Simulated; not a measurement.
# Se3Bi2, Hartree-Fock: a self-consistent calculation at fixed positions

Program: an electronic-structure code (development build), plane waves with its own PAW datasets. The cell matches entry 1530736 of the Crystallography Open Database, at 0.998 times its volume per atom.

## Input

Lengths are in Å, energies in eV and positions fractional. Keys for the starting density, mixing and convergence are left out.

```yaml
crystal:
  lattice:
    - [0.819075, -3.840257, 0.0]
    - [0.819075, -1.832777, -3.374687]
    - [8.593052, 3.840257, 0.0]
  atoms:
    - { symbol: Se, position: [0.412, 0.794, 0.618] }
    - { symbol: Se, position: [0.588, 0.206, 0.382] }
    - { symbol: Se, position: [0.0, 0.0, 0.0] }
    - { symbol: Bi, position: [0.798, 0.601, 0.197] }
    - { symbol: Bi, position: [0.202, 0.399, 0.803] }
kpoints:
  mp_grid: { grid: [4, 4, 1], shift: [0, 0, 0] }
magnetization:
  spin_polarized: false
scf:
  occupations: { method: methfessel_paxton, width: 0.1761 }
hamiltonian:
  pseudopotentials: { kind: paw }
  xc: hf
basis:
  ecutwfc: 420
```

## Result

The hybrid ran on the mesh above. Its free energy and density were then corrected to a 5×5×2 mesh, by adding the change that a PBE run showed between the two meshes.

- Free energy: -40808.0376 eV per cell, -8161.6075 eV per atom (its zero depends on the PAW datasets)
- Valence electrons: 78
- k-points at the start of the run: 7
- Spin: not polarised

Electrons near each atom are the smooth valence density's integral over a sphere (radii in Å: Se 1.40, Bi 1.40). The spheres may overlap, only waves up to 11 Å⁻¹ are summed, and the values aren't ionic charges.

| Atom | Electrons |
|---|---|
| Se 1 | 15.04 |
| Se 2 | 15.04 |
| Se 3 | 15.29 |
| Bi 4 | 12.62 |
| Bi 5 | 12.62 |

Long-wave Fourier components of the smooth valence density, as its integral over the cell times exp(-iG·r), in electrons:

| h k l | d, Å | Re | Im |
|---|---|---|---|
| 0 0 1 | 9.135 | 1.67 | 0.00 |
| 0 0 2 | 4.567 | -1.33 | 0.00 |
| 1 1 0 | 3.375 | 4.01 | 0.00 |
| 0 1 0 | 3.375 | 4.01 | 0.00 |
| 1 0 -1 | 3.375 | 4.01 | 0.00 |
| 1 1 -1 | 3.300 | -3.02 | 0.00 |
| 0 1 1 | 3.300 | -3.02 | 0.00 |
| 1 0 0 | 3.300 | -3.02 | 0.00 |
| 1 1 1 | 3.046 | 7.89 | 0.00 |
| 0 1 -1 | 3.046 | 7.89 | 0.00 |
| 1 0 -2 | 3.046 | 7.89 | 0.00 |
| 0 0 3 | 3.045 | 11.2 | 0.00 |
| 1 1 -2 | 2.890 | 46.6 | 0.00 |
| 0 1 2 | 2.890 | 46.6 | 0.00 |

This state isn't known to be the ground state.
